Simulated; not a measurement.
# Ga6Sn2O8Be2Re2, PBE: a self-consistent calculation at fixed positions

Program: an electronic-structure code (development build), plane waves with its own PAW datasets. The cell is a stack of two films. It was generated, and needn't be a real material.

## Input

Lengths are in Å, energies in eV and positions fractional. Keys for the starting density, mixing and convergence are left out.

```yaml
crystal:
  lattice:
    - [4.996102, -0.005075, -0.004813]
    - [0.363843, 5.393841, -0.006933]
    - [-0.010506, -0.013287, 10.884233]
  atoms:
    - { symbol: Ga, position: [0.528201, 0.254938, 0.164774] }
    - { symbol: Ga, position: [0.570163, 0.846985, 0.420111] }
    - { symbol: Ga, position: [0.991284, 0.798515, 0.168273] }
    - { symbol: Ga, position: [0.981015, 0.780876, 0.392041] }
    - { symbol: Ga, position: [0.526588, 0.250089, 0.393658] }
    - { symbol: Ga, position: [0.928913, 0.194504, 0.137673] }
    - { symbol: Sn, position: [0.033858, 0.308459, 0.424312] }
    - { symbol: Sn, position: [0.47364, 0.738711, 0.139697] }
    - { symbol: O, position: [0.291704, 0.151073, 0.921431] }
    - { symbol: O, position: [0.839912, 0.780422, 0.823629] }
    - { symbol: Be, position: [0.567, 0.335316, 0.967355] }
    - { symbol: Be, position: [0.56887, 0.598055, 0.775764] }
    - { symbol: O, position: [0.776169, 0.309108, 0.840684] }
    - { symbol: O, position: [0.354832, 0.876899, 0.724785] }
    - { symbol: O, position: [0.362344, 0.623963, 0.903488] }
    - { symbol: O, position: [0.765893, 0.590707, 0.635981] }
    - { symbol: O, position: [0.815383, 0.110141, 0.648371] }
    - { symbol: O, position: [0.294457, 0.367107, 0.714218] }
    - { symbol: Re, position: [0.073576, 0.846189, 0.956892] }
    - { symbol: Re, position: [0.061085, 0.093363, 0.784179] }
kpoints:
  mp_grid: { grid: [4, 4, 2], shift: [0.0, 0.0, 0.5] }
magnetization:
  spin_polarized: false
scf:
  occupations: { method: fermi_dirac }
  lower_state_search: "off"
hamiltonian:
  pseudopotentials: { kind: paw }
  xc: pbe
basis:
  ecutwfc: 420
```

## Result

- Free energy: -61189.7361 eV per cell, -3059.4868 eV per atom (its zero depends on the PAW datasets)
- Energy extrapolated to zero smearing: -61189.5590 eV per cell
- Valence electrons: 188
- k-points at the start of the run: 16
- Spin: not polarised

Electrons near each atom are the smooth valence density's integral over a sphere (radii in Å: Ga 1.40, Sn 1.40, O 0.95, Be 1.31, Re 1.40). The spheres may overlap, only waves up to 11 Å⁻¹ are summed, and the values aren't ionic charges.

| Atom | Electrons |
|---|---|
| Ga 1 | 12.62 |
| Ga 2 | 12.24 |
| Ga 3 | 12.76 |
| Ga 4 | 12.34 |
| Ga 5 | 12.30 |
| Ga 6 | 12.54 |
| Sn 7 | 12.26 |
| Sn 8 | 12.43 |
| O 9 | 5.72 |
| O 10 | 5.68 |
| Be 11 | 2.50 |
| Be 12 | 2.92 |
| O 13 | 5.75 |
| O 14 | 5.57 |
| O 15 | 5.70 |
| O 16 | 5.32 |
| O 17 | 5.49 |
| O 18 | 5.45 |
| Re 19 | 14.32 |
| Re 20 | 14.60 |

Long-wave Fourier components of the smooth valence density, as its integral over the cell times exp(-iG·r), in electrons:

| h k l | d, Å | Re | Im |
|---|---|---|---|
| 0 0 1 | 10.884 | 11.6 | -12.2 |
| 0 0 2 | 5.442 | -11.5 | 15.0 |
| 0 1 0 | 5.394 | 24.0 | 0.46 |
| 1 0 0 | 4.985 | 15.9 | 3.98 |
| 0 1 -1 | 4.838 | 3.93 | 6.13 |
| 0 1 1 | 4.829 | 10.3 | 8.67 |
| 1 0 -1 | 4.535 | -3.47 | -23.8 |
| 1 0 1 | 4.529 | 16.4 | -4.25 |
| 0 1 -2 | 3.836 | -0.80 | 4.08 |
| 0 1 2 | 3.826 | -5.32 | 12.1 |
| 1 1 0 | 3.788 | 18.2 | 4.17 |
| 1 0 -2 | 3.679 | -9.79 | -8.73 |
| 1 0 2 | 3.673 | 8.48 | 3.39 |
| 0 0 3 | 3.628 | -24.9 | -42.1 |

This state isn't known to be the ground state.
